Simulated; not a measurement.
# Mn2TmMg3, PBE: a self-consistent calculation at fixed positions

Program: an electronic-structure code (development build), plane waves with its own PAW datasets. The cell is a known structure type with other elements put in, then strained and with its atoms displaced. It was generated, and needn't be a real material.

## Input

Lengths are in Å, energies in eV and positions fractional. Keys for the starting density, mixing and convergence are left out.

```yaml
crystal:
  lattice:
    - [2.957063, 5.180729, -0.055668]
    - [-3.073217, 5.24779, -0.000691]
    - [-0.036968, -0.02188, 4.174659]
  atoms:
    - { symbol: Mn, position: [0.35134, 0.331087, 0.491674] }
    - { symbol: Mn, position: [0.659195, 0.663902, 0.494668] }
    - { symbol: Tm, position: [0.004888, 0.993688, 0.007726] }
    - { symbol: Mg, position: [0.492933, 0.500304, 0.999413] }
    - { symbol: Mg, position: [0.494926, 0.011015, 0.003975] }
    - { symbol: Mg, position: [0.9767, 0.492411, 0.005772] }
kpoints:
  mp_grid: { grid: [4, 4, 4], shift: [0.0, 0.0, 0.5] }
magnetization:
  spin_polarized: false
scf:
  occupations: { method: fermi_dirac }
  lower_state_search: "off"
hamiltonian:
  pseudopotentials: { kind: paw }
  xc: pbe
basis:
  ecutwfc: 420
```

## Result

- Free energy: -26474.6318 eV per cell, -4412.4386 eV per atom (its zero depends on the PAW datasets)
- Energy extrapolated to zero smearing: -26474.2788 eV per cell
- Valence electrons: 83
- k-points at the start of the run: 32
- Spin: not polarised

Electrons near each atom are the smooth valence density's integral over a sphere (radii in Å: Mn 1.40, Tm 1.40, Mg 1.40). The spheres may overlap, only waves up to 11 Å⁻¹ are summed, and the values aren't ionic charges.

| Atom | Electrons |
|---|---|
| Mn 1 | 14.12 |
| Mn 2 | 14.14 |
| Tm 3 | 20.83 |
| Mg 4 | 9.22 |
| Mg 5 | 9.17 |
| Mg 6 | 9.16 |

Long-wave Fourier components of the smooth valence density, as its integral over the cell times exp(-iG·r), in electrons:

| h k l | d, Å | Re | Im |
|---|---|---|---|
| 0 1 0 | 5.270 | -2.20 | -0.43 |
| 1 1 0 | 5.213 | -0.05 | -0.61 |
| 1 0 0 | 5.169 | -4.00 | 0.50 |
| 0 0 1 | 4.174 | 18.1 | -2.44 |
| 0 1 1 | 3.289 | 19.9 | -0.30 |
| 1 0 -1 | 3.281 | 21.6 | -0.05 |
| 1 1 -1 | 3.276 | 18.4 | -0.92 |
| 0 1 -1 | 3.256 | 20.1 | 0.24 |
| 1 1 1 | 3.241 | 18.6 | -0.76 |
| 1 0 1 | 3.215 | 21.0 | -0.76 |
| 1 2 0 | 3.041 | 29.3 | 2.92 |
| 1 -1 0 | 3.014 | 29.3 | -3.24 |
| 2 1 0 | 2.982 | 29.3 | -4.40 |
| 0 2 0 | 2.635 | 25.0 | 0.53 |

This state isn't known to be the ground state.
